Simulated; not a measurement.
# Mg4Ge4Pt4, a composed functional: a self-consistent calculation at fixed positions

Program: an electronic-structure code (development build), plane waves with its own PAW datasets. The cell is a known structure type with other elements put in, then strained and with its atoms displaced. It was generated, and needn't be a real material.

## Input

Lengths are in Å, energies in eV and positions fractional. Keys for the starting density, mixing and convergence are left out.

```yaml
crystal:
  lattice:
    - [6.677413, 0.053689, 0.04563]
    - [0.033443, 4.057293, 0.052301]
    - [0.049275, 0.090672, 7.257659]
  atoms:
    - { symbol: Mg, position: [0.003223, 0.236355, 0.704589] }
    - { symbol: Mg, position: [0.508383, 0.74191, 0.205868] }
    - { symbol: Mg, position: [0.516167, 0.28068, 0.793211] }
    - { symbol: Mg, position: [0.991123, 0.78282, 0.294322] }
    - { symbol: Ge, position: [0.332998, 0.25946, 0.414584] }
    - { symbol: Ge, position: [0.151, 0.74802, 0.929913] }
    - { symbol: Ge, position: [0.836827, 0.227815, 0.082998] }
    - { symbol: Ge, position: [0.68087, 0.768749, 0.568597] }
    - { symbol: Pt, position: [0.188594, 0.254698, 0.08848] }
    - { symbol: Pt, position: [0.313242, 0.744275, 0.590958] }
    - { symbol: Pt, position: [0.677899, 0.237288, 0.4061] }
    - { symbol: Pt, position: [0.819625, 0.783554, 0.910088] }
kpoints:
  mp_grid: { grid: [3, 5, 3], shift: [0.0, 0.0, 0.5] }
magnetization:
  spin_polarized: false
scf:
  occupations: { method: fermi_dirac }
  lower_state_search: "off"
hamiltonian:
  pseudopotentials: { kind: paw }
  xc: { exchange: { rpbe: 0.32, rpw86: 0.68 }, correlation: pbe }
basis:
  ecutwfc: 420
```

## Result

- Free energy: -75322.8736 eV per cell, -6276.9061 eV per atom (its zero depends on the PAW datasets)
- Energy extrapolated to zero smearing: -75322.8005 eV per cell
- Valence electrons: 168
- k-points at the start of the run: 23
- Spin: not polarised

Electrons near each atom are the smooth valence density's integral over a sphere (radii in Å: Mg 1.40, Ge 1.40, Pt 1.40). The spheres may overlap, only waves up to 11 Å⁻¹ are summed, and the values aren't ionic charges.

| Atom | Electrons |
|---|---|
| Mg 1 | 9.01 |
| Mg 2 | 9.03 |
| Mg 3 | 8.98 |
| Mg 4 | 9.06 |
| Ge 5 | 13.60 |
| Ge 6 | 13.79 |
| Ge 7 | 13.69 |
| Ge 8 | 13.61 |
| Pt 9 | 17.40 |
| Pt 10 | 17.29 |
| Pt 11 | 17.51 |
| Pt 12 | 17.50 |

Long-wave Fourier components of the smooth valence density, as its integral over the cell times exp(-iG·r), in electrons:

| h k l | d, Å | Re | Im |
|---|---|---|---|
| 0 0 1 | 7.255 | 0.27 | -2.27 |
| 1 0 0 | 6.676 | 1.97 | 2.05 |
| 1 0 1 | 4.946 | 32.3 | 1.27 |
| 1 0 -1 | 4.881 | 32.1 | -2.25 |
| 0 1 0 | 4.056 | 5.51 | -0.20 |
| 0 0 2 | 3.628 | 19.1 | 0.41 |
| 0 1 1 | 3.579 | -16.6 | -1.35 |
| 0 1 -1 | 3.503 | 18.1 | 0.79 |
| 1 1 0 | 3.491 | 3.99 | 9.26 |
| 1 -1 0 | 3.442 | 6.45 | 4.55 |
| 2 0 0 | 3.338 | -22.3 | -1.39 |
| 1 0 2 | 3.205 | -8.92 | -2.29 |
| 1 1 1 | 3.182 | -3.47 | 2.75 |
| 1 0 -2 | 3.170 | 11.8 | 0.24 |

This state isn't known to be the ground state.
